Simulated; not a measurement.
# F6FeNb, r2SCAN: a self-consistent calculation at fixed positions

Program: an electronic-structure code (development build), plane waves with its own PAW datasets. The cell matches entry 1000244 of the Crystallography Open Database, at 0.962 times its volume per atom.

## Input

Lengths are in Å, energies in eV and positions fractional. Keys for the starting density, mixing and convergence are left out.

```yaml
crystal:
  lattice:
    - [2.66259763, 1.53725006, 4.65491091]
    - [-2.66259763, 1.53725006, 4.65491091]
    - [0.0, -3.07450013, 4.65491091]
  atoms:
    - { symbol: F, position: [0.3557, 0.1713, 0.7379] }
    - { symbol: F, position: [0.7379, 0.3557, 0.1713] }
    - { symbol: F, position: [0.1713, 0.7379, 0.3557] }
    - { symbol: F, position: [0.6443, 0.8287, 0.2621] }
    - { symbol: F, position: [0.2621, 0.6443, 0.8287] }
    - { symbol: F, position: [0.8287, 0.2621, 0.6443] }
    - { symbol: Fe, position: [0.0, 0.0, 0.0], spin: 4.0 }
    - { symbol: Nb, position: [0.5, 0.5, 0.5], spin: 1.0 }
kpoints:
  mp_grid: { grid: [4, 4, 4], shift: [0.0, 0.0, 0.0] }
magnetization:
  spin_polarized: true
scf:
  occupations: { method: fermi_dirac }
hamiltonian:
  pseudopotentials: { kind: paw }
  xc: r2scan
basis:
  ecutwfc: 500
```

## Result

- Free energy: -13913.3597 eV per cell, -1739.1700 eV per atom (its zero depends on the PAW datasets)
- Energy extrapolated to zero smearing: -13913.3118 eV per cell
- Valence electrons: 71
- k-points at the start of the run: 36 (the crystal's symmetry wasn't imposed)
- Spin: collinear
- Total spin moment of the cell: about 3.0 μB

Electrons near each atom are the smooth valence density's integral over a sphere (radii in Å: F 0.96, Fe 1.40, Nb 1.40). The spheres may overlap, only waves up to 11 Å⁻¹ are summed, and the values aren't ionic charges. The spin moments are the program's own, from other spheres that don't overlap.

| Atom | Electrons | Spin moment, μB |
|---|---|---|
| F 1 | 6.81 | 0.01 |
| F 2 | 6.82 | 0.01 |
| F 3 | 6.81 | 0.02 |
| F 4 | 6.81 | 0.01 |
| F 5 | 6.82 | 0.01 |
| F 6 | 6.81 | 0.02 |
| Fe 7 | 15.25 | 3.32 |
| Nb 8 | 12.62 | -0.35 |

Long-wave Fourier components of the smooth valence density, as its integral over the cell times exp(-iG·r), in electrons:

| h k l | d, Å | Re | Im |
|---|---|---|---|
| 1 1 1 | 4.655 | 0.60 | 0.00 |
| 1 0 0 | 4.379 | 1.50 | 0.00 |
| 0 1 0 | 4.379 | 1.55 | 0.00 |
| 0 0 1 | 4.379 | 1.49 | 0.00 |
| 1 0 1 | 3.848 | 29.2 | 0.00 |
| 0 1 1 | 3.848 | 29.1 | 0.00 |
| 1 1 0 | 3.848 | 29.2 | 0.00 |
| 2 1 1 | 2.784 | 10.2 | 0.00 |
| 1 2 1 | 2.784 | 10.2 | 0.00 |
| 1 1 2 | 2.784 | 10.2 | 0.00 |
| 1 -1 0 | 2.663 | 3.58 | 0.00 |
| 1 0 -1 | 2.663 | 3.57 | 0.00 |
| 0 1 -1 | 2.663 | 3.61 | 0.00 |
| 2 1 2 | 2.389 | 5.56 | 0.00 |

This state isn't known to be the ground state.
